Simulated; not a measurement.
# WBr6Bi2, PBE: a self-consistent calculation at fixed positions

Program: an electronic-structure code (development build), plane waves with its own PAW datasets. The cell is a known structure type with other elements put in, then strained and with its atoms displaced. It was generated, and needn't be a real material.

## Input

Lengths are in Å, energies in eV and positions fractional. Keys for the starting density, mixing and convergence are left out.

```yaml
crystal:
  lattice:
    - [-0.018294, 5.200039, 5.201219]
    - [5.281001, -0.08771, 5.270636]
    - [5.200651, 5.189106, -0.00736]
  atoms:
    - { symbol: W, position: [0.008216, 0.99224, 0.001455] }
    - { symbol: Br, position: [0.779842, 0.229312, 0.230613] }
    - { symbol: Br, position: [0.242708, 0.763896, 0.231306] }
    - { symbol: Br, position: [0.233867, 0.773428, 0.771813] }
    - { symbol: Br, position: [0.775148, 0.235726, 0.755914] }
    - { symbol: Br, position: [0.228375, 0.238337, 0.767692] }
    - { symbol: Br, position: [0.749188, 0.77563, 0.236779] }
    - { symbol: Bi, position: [0.245738, 0.253118, 0.245164] }
    - { symbol: Bi, position: [0.746577, 0.74739, 0.758613] }
kpoints:
  mp_grid: { grid: [3, 3, 3], shift: [0.0, 0.5, 0.5] }
magnetization:
  spin_polarized: false
scf:
  occupations: { method: fermi_dirac }
  lower_state_search: "off"
hamiltonian:
  pseudopotentials: { kind: paw }
  xc: pbe
basis:
  ecutwfc: 420
```

## Result

- Free energy: -51877.4541 eV per cell, -5764.1616 eV per atom (its zero depends on the PAW datasets)
- Energy extrapolated to zero smearing: -51877.3068 eV per cell
- Valence electrons: 86
- k-points at the start of the run: 14
- Spin: not polarised

Electrons near each atom are the smooth valence density's integral over a sphere (radii in Å: W 1.40, Br 1.40, Bi 1.40). The spheres may overlap, only waves up to 11 Å⁻¹ are summed, and the values aren't ionic charges.

| Atom | Electrons |
|---|---|
| W 1 | 12.62 |
| Br 2 | 6.11 |
| Br 3 | 6.11 |
| Br 4 | 6.16 |
| Br 5 | 6.07 |
| Br 6 | 6.10 |
| Br 7 | 6.07 |
| Bi 8 | 12.53 |
| Bi 9 | 12.53 |

Long-wave Fourier components of the smooth valence density, as its integral over the cell times exp(-iG·r), in electrons:

| h k l | d, Å | Re | Im |
|---|---|---|---|
| 0 1 0 | 6.145 | 15.1 | 0.46 |
| 1 0 0 | 6.038 | 15.2 | -0.65 |
| 0 0 1 | 6.021 | 16.1 | -0.10 |
| 1 1 1 | 6.010 | 14.3 | -0.24 |
| 0 1 1 | 5.249 | -1.62 | 0.75 |
| 1 1 0 | 5.239 | -1.77 | -1.94 |
| 1 0 1 | 5.237 | -1.80 | -0.74 |
| 1 -1 0 | 3.743 | 20.5 | 1.16 |
| 0 1 -1 | 3.731 | 20.2 | 1.25 |
| 1 2 1 | 3.730 | 20.5 | 1.16 |
| 1 0 -1 | 3.687 | 20.3 | -0.82 |
| 2 1 1 | 3.677 | 20.0 | -0.79 |
| 1 1 2 | 3.673 | 20.2 | 0.09 |
| 0 2 1 | 3.195 | 6.62 | 0.69 |

This state isn't known to be the ground state.
